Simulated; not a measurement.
# Si2Cu2Pr2, PBE: a self-consistent calculation at fixed positions

Program: an electronic-structure code (development build), plane waves with its own PAW datasets. The cell matches entry 1542214 of the Crystallography Open Database, at 0.987 times its volume per atom.

## Input

Lengths are in Å, energies in eV and positions fractional. Keys for the starting density, mixing and convergence are left out.

```yaml
crystal:
  lattice:
    - [4.20397503, 0.0, 0.0]
    - [-2.10198751, 3.64074991, 0.0]
    - [0.0, 0.0, 7.8742384]
  atoms:
    - { symbol: Si, position: [0.3333, 0.6667, 0.75], spin: 0.0 }
    - { symbol: Si, position: [0.6666, 0.3333, 0.25], spin: 0.0 }
    - { symbol: Cu, position: [0.3333, 0.6667, 0.25], spin: 1.0 }
    - { symbol: Cu, position: [0.6666, 0.3333, 0.75], spin: 1.0 }
    - { symbol: Pr, position: [0.0, 0.0, 0.0], spin: -2.0 }
    - { symbol: Pr, position: [0.0, 0.0, 0.5], spin: -2.0 }
kpoints:
  mp_grid: { grid: [5, 5, 3], shift: [0.0, 0.0, 0.0] }
magnetization:
  spin_polarized: true
scf:
  occupations: { method: methfessel_paxton, width: 0.0116 }
hamiltonian:
  pseudopotentials: { kind: paw }
  xc: pbe
basis:
  ecutwfc: 420
```

## Result

- Free energy: -28394.4703 eV per cell, -4732.4117 eV per atom (its zero depends on the PAW datasets)
- Energy extrapolated to zero smearing: -28394.4703 eV per cell
- Valence electrons: 72
- k-points at the start of the run: 18
- Spin: collinear
- Total spin moment of the cell: about -4.2 μB

Electrons near each atom are the smooth valence density's integral over a sphere (radii in Å: Si 1.40, Cu 1.40, Pr 1.40). The spheres may overlap, only waves up to 11 Å⁻¹ are summed, and the values aren't ionic charges. The spin moments are the program's own, from other spheres that don't overlap.

| Atom | Electrons | Spin moment, μB |
|---|---|---|
| Si 1 | 3.45 | 0.04 |
| Si 2 | 3.45 | 0.04 |
| Cu 3 | 18.71 | 0.01 |
| Cu 4 | 18.71 | 0.01 |
| Pr 5 | 10.45 | -2.02 |
| Pr 6 | 10.45 | -2.02 |

Long-wave Fourier components of the smooth valence density, as its integral over the cell times exp(-iG·r), in electrons:

| h k l | d, Å | Re | Im |
|---|---|---|---|
| 0 0 2 | 3.937 | -20.8 | 0.00 |
| 0 1 0 | 3.641 | -3.27 | 0.00 |
| 1 0 0 | 3.641 | -3.27 | -0.01 |
| 1 -1 0 | 3.641 | -3.27 | -0.01 |
| 0 1 1 | 3.305 | 23.8 | 0.00 |
| 0 1 -1 | 3.305 | -23.8 | 0.00 |
| 1 -1 1 | 3.305 | 23.8 | 0.01 |
| 1 -1 -1 | 3.305 | -23.8 | -0.01 |
| 1 0 1 | 3.305 | -23.8 | -0.01 |
| 1 0 -1 | 3.305 | 23.8 | 0.01 |
| 0 1 2 | 2.673 | 23.8 | 0.00 |
| 0 1 -2 | 2.673 | 23.8 | 0.00 |
| 1 0 2 | 2.673 | 23.8 | 0.00 |
| 1 0 -2 | 2.673 | 23.8 | 0.00 |

This state isn't known to be the ground state. An open f shell has many self-consistent states, and a run often ends in a higher one.
